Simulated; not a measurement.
# Ta2Te2Ge2, r2SCAN0: a self-consistent calculation at fixed positions

Program: an electronic-structure code (development build), plane waves with its own PAW datasets. The cell is a known structure type with other elements put in, then strained and with its atoms displaced. It was generated, and needn't be a real material.

## Input

Lengths are in Å, energies in eV and positions fractional. Keys for the starting density, mixing and convergence are left out.

```yaml
crystal:
  lattice:
    - [3.826188, 0.122572, 0.033563]
    - [0.122572, 3.78931, -0.069703]
    - [0.073717, -0.153094, 8.313391]
  atoms:
    - { symbol: Ta, position: [0.033713, 0.512078, 0.244519] }
    - { symbol: Ta, position: [0.494855, 0.929455, 0.751559] }
    - { symbol: Te, position: [0.996633, 0.441451, 0.631372] }
    - { symbol: Te, position: [0.496169, 0.07075, 0.388631] }
    - { symbol: Ge, position: [0.9827, 0.995436, 0.001969] }
    - { symbol: Ge, position: [0.550332, 0.441865, 0.997413] }
kpoints:
  mp_grid: { grid: [3, 3, 2], shift: [0, 0, 0] }
magnetization:
  spin_polarized: false
scf:
  occupations: { method: fermi_dirac }
hamiltonian:
  pseudopotentials: { kind: paw }
  xc: r2scan0
basis:
  ecutwfc: 500
```

## Result

The hybrid ran on the mesh above. Its free energy and density were then corrected to a 5×5×2 mesh, by adding the change that an r2SCAN run showed between the two meshes.

- Free energy: -42472.7819 eV per cell, -7078.7970 eV per atom (its zero depends on the PAW datasets)
- Valence electrons: 86
- k-points at the start of the run: 10
- Spin: not polarised

Electrons near each atom are the smooth valence density's integral over a sphere (radii in Å: Ta 1.40, Te 1.40, Ge 1.40). The spheres may overlap, only waves up to 11 Å⁻¹ are summed, and the values aren't ionic charges.

| Atom | Electrons |
|---|---|
| Ta 1 | 11.01 |
| Ta 2 | 11.07 |
| Te 3 | 14.33 |
| Te 4 | 14.30 |
| Ge 5 | 13.21 |
| Ge 6 | 13.20 |

Long-wave Fourier components of the smooth valence density, as its integral over the cell times exp(-iG·r), in electrons:

| h k l | d, Å | Re | Im |
|---|---|---|---|
| 0 0 1 | 8.308 | 5.70 | 1.40 |
| 0 0 2 | 4.154 | 6.09 | -0.49 |
| 1 0 0 | 3.820 | 0.28 | 2.50 |
| 0 1 0 | 3.781 | -0.41 | -8.19 |
| 1 0 1 | 3.496 | -0.20 | 3.51 |
| 0 1 -1 | 3.492 | 2.70 | 1.89 |
| 1 0 -1 | 3.445 | 3.27 | 5.09 |
| 0 1 1 | 3.394 | -2.85 | 3.29 |
| 0 1 -2 | 2.850 | 2.53 | -23.0 |
| 1 0 2 | 2.839 | -1.38 | -13.5 |
| 1 0 -2 | 2.785 | -1.84 | 23.8 |
| 1 1 0 | 2.779 | -8.66 | 0.92 |
| 0 0 3 | 2.769 | 28.7 | -2.12 |
| 0 1 2 | 2.745 | 3.75 | 9.54 |

This state isn't known to be the ground state.
